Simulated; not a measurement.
# Al3Zn4Ho2Br4, r2SCAN: a self-consistent calculation at fixed positions

Program: an electronic-structure code (development build), plane waves with its own PAW datasets. The cell is a stack of two films. It was generated, and needn't be a real material.

## Input

Lengths are in Å, energies in eV and positions fractional. Keys for the starting density, mixing and convergence are left out.

```yaml
crystal:
  lattice:
    - [7.279804, 0.000351, -0.02775]
    - [0.000196, 4.107924, 0.022582]
    - [-0.042735, 0.062278, 11.256538]
  atoms:
    - { symbol: Al, position: [0.604341, 0.609363, 0.211486] }
    - { symbol: Al, position: [0.839163, 0.104933, 0.120143] }
    - { symbol: Zn, position: [0.037418, 0.5934, 0.038382] }
    - { symbol: Zn, position: [0.400378, 0.113911, 0.30094] }
    - { symbol: Al, position: [0.79236, 0.103791, 0.376581] }
    - { symbol: Ho, position: [0.356599, 0.103697, 0.060167] }
    - { symbol: Ho, position: [0.078254, 0.607778, 0.276796] }
    - { symbol: Zn, position: [0.940261, 0.640917, 0.55553] }
    - { symbol: Zn, position: [0.207503, 0.151894, 0.830978] }
    - { symbol: Br, position: [0.693329, 0.138403, 0.559175] }
    - { symbol: Br, position: [0.950473, 0.649946, 0.830939] }
    - { symbol: Br, position: [0.197256, 0.149523, 0.556326] }
    - { symbol: Br, position: [0.460792, 0.638748, 0.828392] }
kpoints:
  mp_grid: { grid: [3, 5, 2], shift: [0.0, 0.0, 0.5] }
magnetization:
  spin_polarized: false
scf:
  occupations: { method: fermi_dirac }
  lower_state_search: standard
hamiltonian:
  pseudopotentials: { kind: paw }
  xc: r2scan
basis:
  ecutwfc: 500
```

## Result

- Free energy: -48754.5660 eV per cell, -3750.3512 eV per atom (its zero depends on the PAW datasets)
- Energy extrapolated to zero smearing: -48754.1451 eV per cell
- Valence electrons: 127
- k-points at the start of the run: 15
- Spin: not polarised

Electrons near each atom are the smooth valence density's integral over a sphere (radii in Å: Al 1.40, Zn 1.40, Ho 1.40, Br 1.40). The spheres may overlap, only waves up to 11 Å⁻¹ are summed, and the values aren't ionic charges.

| Atom | Electrons |
|---|---|
| Al 1 | 1.90 |
| Al 2 | 1.90 |
| Zn 3 | 11.37 |
| Zn 4 | 11.21 |
| Al 5 | 2.14 |
| Ho 6 | 18.89 |
| Ho 7 | 18.90 |
| Zn 8 | 10.94 |
| Zn 9 | 10.97 |
| Br 10 | 6.23 |
| Br 11 | 6.12 |
| Br 12 | 6.05 |
| Br 13 | 6.04 |

Long-wave Fourier components of the smooth valence density, as its integral over the cell times exp(-iG·r), in electrons:

| h k l | d, Å | Re | Im |
|---|---|---|---|
| 0 0 1 | 11.256 | 12.5 | -17.1 |
| 1 0 0 | 7.280 | 19.8 | -34.0 |
| 1 0 -1 | 6.134 | 1.20 | -20.8 |
| 1 0 1 | 6.091 | -17.6 | -20.7 |
| 0 0 2 | 5.628 | 0.12 | -1.78 |
| 1 0 -2 | 4.469 | -5.71 | 8.09 |
| 1 0 2 | 4.436 | 7.13 | 6.58 |
| 0 1 0 | 4.108 | -0.14 | -1.67 |
| 0 1 1 | 3.873 | 6.67 | -2.55 |
| 0 1 -1 | 3.845 | 2.47 | -7.03 |
| 0 0 3 | 3.752 | 2.04 | 12.3 |
| 2 0 0 | 3.640 | 14.6 | 7.97 |
| 1 1 0 | 3.578 | -48.2 | 15.1 |
| 1 -1 0 | 3.577 | -18.8 | -40.1 |

This state isn't known to be the ground state.
